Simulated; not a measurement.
# C8B8Dy4, a composed functional: a self-consistent calculation at fixed positions

Program: an electronic-structure code (development build), plane waves with its own PAW datasets. The cell is a crystal's, with a point defect. It was generated, and needn't be a real material.

## Input

Lengths are in Å, energies in eV and positions fractional. Keys for the starting density, mixing and convergence are left out.

```yaml
crystal:
  lattice:
    - [5.333599, 0.120729, 0.203196]
    - [0.120729, 5.318612, -0.150741]
    - [0.269457, -0.199896, 7.329797]
  atoms:
    - { symbol: C, position: [0.183695, 0.653327, 0.25088] }
    - { symbol: C, position: [0.157037, 0.646018, 0.761673] }
    - { symbol: C, position: [0.34627, 0.164278, 0.256923] }
    - { symbol: B, position: [0.338515, 0.155556, 0.758917] }
    - { symbol: C, position: [0.835931, 0.322036, 0.242597] }
    - { symbol: C, position: [0.857934, 0.336167, 0.75379] }
    - { symbol: C, position: [0.670922, 0.842793, 0.247571] }
    - { symbol: C, position: [0.659224, 0.837851, 0.740748] }
    - { symbol: B, position: [0.360683, 0.873578, 0.250459] }
    - { symbol: B, position: [0.358242, 0.854664, 0.752843] }
    - { symbol: B, position: [0.128122, 0.360178, 0.255155] }
    - { symbol: B, position: [0.115388, 0.367303, 0.752152] }
    - { symbol: B, position: [0.617678, 0.142398, 0.244881] }
    - { symbol: B, position: [0.629677, 0.13474, 0.747012] }
    - { symbol: C, position: [0.862631, 0.623532, 0.248197] }
    - { symbol: B, position: [0.864899, 0.623218, 0.737177] }
    - { symbol: Dy, position: [0.003516, 0.98947, 0.99621] }
    - { symbol: Dy, position: [0.014082, 0.989276, 0.500315] }
    - { symbol: Dy, position: [0.492133, 0.478287, 0.009879] }
    - { symbol: Dy, position: [0.498201, 0.488446, 0.504735] }
kpoints:
  mp_grid: { grid: [4, 4, 3], shift: [0.5, 0.0, 0.5] }
magnetization:
  spin_polarized: false
scf:
  occupations: { method: fermi_dirac }
  lower_state_search: "off"
hamiltonian:
  pseudopotentials: { kind: paw }
  xc: { exchange: { pbe: 0.3, rpw86: 0.7 }, correlation: lda }
basis:
  ecutwfc: 420
```

## Result

- Free energy: -46261.2892 eV per cell, -2313.0645 eV per atom (its zero depends on the PAW datasets)
- Energy extrapolated to zero smearing: -46260.5544 eV per cell
- Valence electrons: 136
- k-points at the start of the run: 24
- Spin: not polarised

Electrons near each atom are the smooth valence density's integral over a sphere (radii in Å: C 1.06, B 1.15, Dy 1.40). The spheres may overlap, only waves up to 11 Å⁻¹ are summed, and the values aren't ionic charges.

| Atom | Electrons |
|---|---|
| C 1 | 4.26 |
| C 2 | 4.43 |
| C 3 | 4.60 |
| B 4 | 3.83 |
| C 5 | 4.33 |
| C 6 | 4.53 |
| C 7 | 4.28 |
| C 8 | 4.33 |
| B 9 | 3.85 |
| B 10 | 3.76 |
| B 11 | 3.85 |
| B 12 | 4.31 |
| B 13 | 4.11 |
| B 14 | 3.72 |
| C 15 | 4.15 |
| B 16 | 3.93 |
| Dy 17 | 18.04 |
| Dy 18 | 18.02 |
| Dy 19 | 18.05 |
| Dy 20 | 18.02 |

Long-wave Fourier components of the smooth valence density, as its integral over the cell times exp(-iG·r), in electrons:

| h k l | d, Å | Re | Im |
|---|---|---|---|
| 0 0 1 | 7.305 | 0.17 | -1.90 |
| 1 0 0 | 5.318 | 1.13 | -1.69 |
| 0 1 0 | 5.308 | -1.34 | -0.69 |
| 1 0 1 | 4.465 | 0.19 | 2.12 |
| 0 1 -1 | 4.418 | 0.65 | -1.80 |
| 0 1 1 | 4.180 | -0.73 | -0.63 |
| 1 0 -1 | 4.151 | 0.40 | -1.56 |
| 1 1 0 | 3.851 | 45.4 | 4.04 |
| 1 -1 0 | 3.669 | 43.7 | -4.93 |
| 0 0 2 | 3.652 | 19.8 | -1.92 |
| 1 1 1 | 3.426 | 0.87 | 3.20 |
| 1 -1 1 | 3.408 | -2.46 | -0.41 |
| 1 1 -1 | 3.388 | -0.44 | 1.43 |
| 1 -1 -1 | 3.163 | 1.50 | 1.53 |

This state isn't known to be the ground state.
